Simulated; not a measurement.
# I2In2Se4Mn2, PBE: a self-consistent calculation at fixed positions

Program: an electronic-structure code (development build), plane waves with its own PAW datasets. The cell is a known structure type with other elements put in, at an estimated volume. It was generated, and needn't be a real material.

## Input

Lengths are in Å, energies in eV and positions fractional. Keys for the starting density, mixing and convergence are left out.

```yaml
crystal:
  lattice:
    - [0.0, 3.991629, 0.0]
    - [6.586449, -1.995814, 0.0]
    - [0.221513, 0.0, -9.991702]
  atoms:
    - { symbol: I, position: [0.36336, 0.72672, 0.9229] }
    - { symbol: I, position: [0.63664, 0.27328, 0.0771] }
    - { symbol: In, position: [0.29385, 0.5877, 0.31524] }
    - { symbol: In, position: [0.70615, 0.4123, 0.68476] }
    - { symbol: Se, position: [0.07442, 0.14884, 0.74199] }
    - { symbol: Se, position: [0.92558, 0.85116, 0.25801] }
    - { symbol: Se, position: [0.3611, 0.7222, 0.55477] }
    - { symbol: Se, position: [0.6389, 0.2778, 0.44523] }
    - { symbol: Mn, position: [0.0, 0.0, 0.5] }
    - { symbol: Mn, position: [0.0, 0.0, 0.0] }
kpoints:
  mp_grid: { grid: [5, 3, 2], shift: [0.0, 0.5, 0.0] }
magnetization:
  spin_polarized: false
scf:
  occupations: { method: fermi_dirac }
  lower_state_search: "off"
hamiltonian:
  pseudopotentials: { kind: paw }
  xc: pbe
basis:
  ecutwfc: 420
```

## Result

- Free energy: -55895.3918 eV per cell, -5589.5392 eV per atom (its zero depends on the PAW datasets)
- Energy extrapolated to zero smearing: -55895.1354 eV per cell
- Valence electrons: 154
- k-points at the start of the run: 16
- Spin: not polarised

Electrons near each atom are the smooth valence density's integral over a sphere (radii in Å: I 1.40, In 1.40, Se 1.40, Mn 1.40). The spheres may overlap, only waves up to 11 Å⁻¹ are summed, and the values aren't ionic charges.

| Atom | Electrons |
|---|---|
| I 1 | 15.05 |
| I 2 | 15.05 |
| In 3 | 11.40 |
| In 4 | 11.40 |
| Se 5 | 14.95 |
| Se 6 | 14.95 |
| Se 7 | 14.95 |
| Se 8 | 14.95 |
| Mn 9 | 14.05 |
| Mn 10 | 14.08 |

Long-wave Fourier components of the smooth valence density, as its integral over the cell times exp(-iG·r), in electrons:

| h k l | d, Å | Re | Im |
|---|---|---|---|
| 0 0 1 | 9.992 | -11.7 | 0.00 |
| 0 1 0 | 6.585 | 16.1 | 0.00 |
| 0 1 1 | 5.555 | 17.8 | 0.00 |
| 0 1 -1 | 5.443 | -3.05 | 0.00 |
| 0 0 2 | 4.996 | 21.2 | 0.00 |
| 0 1 2 | 4.023 | 0.67 | 0.00 |
| 0 1 -2 | 3.938 | 27.3 | 0.00 |
| 1 0 0 | 3.820 | 8.94 | 0.00 |
| 1 -1 0 | 3.820 | 8.94 | 0.00 |
| 1 0 1 | 3.576 | 12.0 | 0.00 |
| 1 -1 -1 | 3.576 | 12.0 | 0.00 |
| 1 -1 1 | 3.561 | -8.08 | 0.00 |
| 1 0 -1 | 3.561 | -8.08 | 0.00 |
| 0 0 3 | 3.331 | 9.65 | 0.00 |

This state isn't known to be the ground state.
